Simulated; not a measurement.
# N3CrSe, PBEsol +U with spin-orbit coupling: a self-consistent calculation at fixed positions

Program: an electronic-structure code (development build), plane waves with its own PAW datasets. The cell is a known structure type with other elements put in, then strained and with its atoms displaced. It was generated, and needn't be a real material.

## Input

Lengths are in Å, energies in eV and positions fractional. Keys for the starting density, mixing and convergence are left out.

```yaml
crystal:
  lattice:
    - [3.766947, -0.070344, 0.007216]
    - [-0.070344, 3.671957, 0.044744]
    - [0.007216, 0.044744, 3.665191]
  atoms:
    - { symbol: "N", position: [0.501195, 0.499882, 0.006389] }
    - { symbol: "N", position: [0.989986, 0.502169, 0.513254] }
    - { symbol: "N", position: [0.483099, 0.003825, 0.505816] }
    - { symbol: Cr, position: [0.49513, 0.513362, 0.492412], spin: 3, spin_axis: [-0.60636, 0.56894, -0.55555] }
    - { symbol: Se, position: [0.986082, 0.980392, 0.011251] }
kpoints:
  mp_grid: { grid: [5, 5, 5], shift: [0.0, 0.0, 0.5] }
magnetization:
  noncollinear: true
  spin_orbit: true
scf:
  occupations: { method: fermi_dirac }
hamiltonian:
  pseudopotentials: { kind: paw_fr }
  xc: pbesol
  hubbard:
    projectors: all-electron-ortho-atomic
    sites: [{ species: Cr, l: d, u_eff: 4.84 }]
basis:
  ecutwfc: 420
```

## Result

- Free energy: -9898.6306 eV per cell, -1979.7261 eV per atom (its zero depends on the PAW datasets)
- Energy extrapolated to zero smearing: -9898.5923 eV per cell
- Valence electrons: 45
- k-points at the start of the run: 125
- Spin: spinor wavefunctions
- Total spin moment of the cell: about (0.4, 0.3, -0.1) μB

Electrons near each atom are the smooth valence density's integral over a sphere (radii in Å: N 1.02, Cr 1.40, Se 1.40). The spheres may overlap, only waves up to 11 Å⁻¹ are summed, and the values aren't ionic charges. The spin moments are the program's own, under a smooth weight round each atom that overlaps its neighbours', so an atom can show some of a neighbour's spin and they needn't add up to the total.

| Atom | Electrons | Spin moment (x, y, z), μB |
|---|---|---|
| N 1 | 4.79 | -0.30, -0.23, 0.06 |
| N 2 | 4.71 | -0.28, -0.22, 0.06 |
| N 3 | 4.78 | -0.30, -0.24, 0.06 |
| Cr 4 | 15.70 | 1.32, 1.03, -0.26 |
| Se 5 | 14.60 | 0.28, 0.22, -0.06 |

Eigenvalues of the Hubbard occupation matrices (spin and orbital together):

- Cr 4 3d: 0.14 0.15 0.16 0.37 0.39 0.48 0.49 0.78 0.81 0.83

Long-wave Fourier components of the smooth valence density, as its integral over the cell times exp(-iG·r), in electrons:

| h k l | d, Å | Re | Im |
|---|---|---|---|
| 1 0 0 | 3.765 | -2.35 | 0.60 |
| 0 1 0 | 3.669 | -2.33 | 2.31 |
| 0 0 1 | 3.664 | -2.28 | -1.04 |
| 1 -1 0 | 2.679 | 15.5 | -0.01 |
| 1 0 1 | 2.632 | 15.3 | 1.24 |
| 0 1 1 | 2.625 | 15.3 | 0.22 |
| 1 0 -1 | 2.620 | 15.2 | 1.28 |
| 1 1 0 | 2.579 | 14.9 | 1.17 |
| 0 1 -1 | 2.562 | 14.8 | 0.80 |
| 1 -1 -1 | 2.178 | 8.12 | 0.65 |
| 1 -1 1 | 2.148 | 8.07 | -1.95 |
| 1 1 1 | 2.130 | 7.86 | 1.11 |
| 1 1 -1 | 2.089 | 7.43 | 3.58 |
| 2 0 0 | 1.882 | 18.7 | 2.22 |

This state isn't known to be the ground state.
